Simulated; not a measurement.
# Cl8Li6Co, r2SCAN: a self-consistent calculation at fixed positions

Program: an electronic-structure code (development build), plane waves with its own PAW datasets. The cell is a crystal's, with a point defect. It was generated, and needn't be a real material.

## Input

Lengths are in Å, energies in eV and positions fractional. Keys for the starting density, mixing and convergence are left out.

```yaml
crystal:
  lattice:
    - [-0.046276, 5.362994, 5.196828]
    - [5.169789, 0.00793, 5.142622]
    - [4.986569, 5.125568, 0.19115]
  atoms:
    - { symbol: Cl, position: [0.744394, 0.254287, 0.229551] }
    - { symbol: Cl, position: [0.243875, 0.726889, 0.252844] }
    - { symbol: Cl, position: [0.247118, 0.731891, 0.780995] }
    - { symbol: Cl, position: [0.769236, 0.254277, 0.743704] }
    - { symbol: Li, position: [0.281956, 0.228016, 0.729417] }
    - { symbol: Cl, position: [0.742, 0.764233, 0.229826] }
    - { symbol: Cl, position: [0.231205, 0.239892, 0.281154] }
    - { symbol: Cl, position: [0.754055, 0.751689, 0.742343] }
    - { symbol: Li, position: [0.500868, 0.025092, 0.995835] }
    - { symbol: Li, position: [0.511572, 0.992604, 0.486405] }
    - { symbol: Cl, position: [0.959349, 0.48445, 0.541961] }
    - { symbol: Li, position: [0.976456, 0.527891, 0.998072] }
    - { symbol: Li, position: [0.526761, 0.509004, 0.994567] }
    - { symbol: Li, position: [0.998593, 0.002826, 0.497791] }
    - { symbol: Co, position: [0.981079, 0.006014, 0.015786] }
kpoints:
  mp_grid: { grid: [3, 3, 3], shift: [0.0, 0.0, 0.0] }
magnetization:
  spin_polarized: false
scf:
  occupations: { method: fermi_dirac }
  lower_state_search: "off"
hamiltonian:
  pseudopotentials: { kind: paw }
  xc: r2scan
basis:
  ecutwfc: 500
```

## Result

- Free energy: -15045.7107 eV per cell, -1003.0474 eV per atom (its zero depends on the PAW datasets)
- Energy extrapolated to zero smearing: -15045.5710 eV per cell
- Valence electrons: 91
- k-points at the start of the run: 14
- Spin: not polarised

Electrons near each atom are the smooth valence density's integral over a sphere (radii in Å: Cl 1.28, Li 1.40, Co 1.39). The spheres may overlap, only waves up to 11 Å⁻¹ are summed, and the values aren't ionic charges.

| Atom | Electrons |
|---|---|
| Cl 1 | 6.28 |
| Cl 2 | 6.20 |
| Cl 3 | 6.23 |
| Cl 4 | 6.34 |
| Li 5 | 2.37 |
| Cl 6 | 6.31 |
| Cl 7 | 6.28 |
| Cl 8 | 6.32 |
| Li 9 | 2.62 |
| Li 10 | 2.61 |
| Cl 11 | 6.38 |
| Li 12 | 2.67 |
| Li 13 | 2.77 |
| Li 14 | 2.62 |
| Co 15 | 16.20 |

Long-wave Fourier components of the smooth valence density, as its integral over the cell times exp(-iG·r), in electrons:

| h k l | d, Å | Re | Im |
|---|---|---|---|
| 1 0 0 | 6.055 | 19.7 | 7.87 |
| 1 1 1 | 5.989 | 21.5 | 4.01 |
| 0 1 0 | 5.976 | 11.7 | 2.82 |
| 0 0 1 | 5.697 | 12.8 | -3.72 |
| 1 0 1 | 5.232 | 3.57 | 2.48 |
| 0 1 1 | 5.096 | 10.1 | -1.14 |
| 1 1 0 | 5.068 | 10.6 | -0.38 |
| 1 -1 0 | 3.736 | 4.88 | 1.96 |
| 2 1 1 | 3.732 | 14.9 | 3.47 |
| 1 2 1 | 3.646 | 9.62 | -0.94 |
| 1 1 2 | 3.571 | 5.28 | -0.86 |
| 0 1 -1 | 3.555 | 14.0 | 4.57 |
| 1 0 -1 | 3.543 | 9.82 | 2.11 |
| 2 0 1 | 3.214 | 7.18 | 3.11 |

This state isn't known to be the ground state.
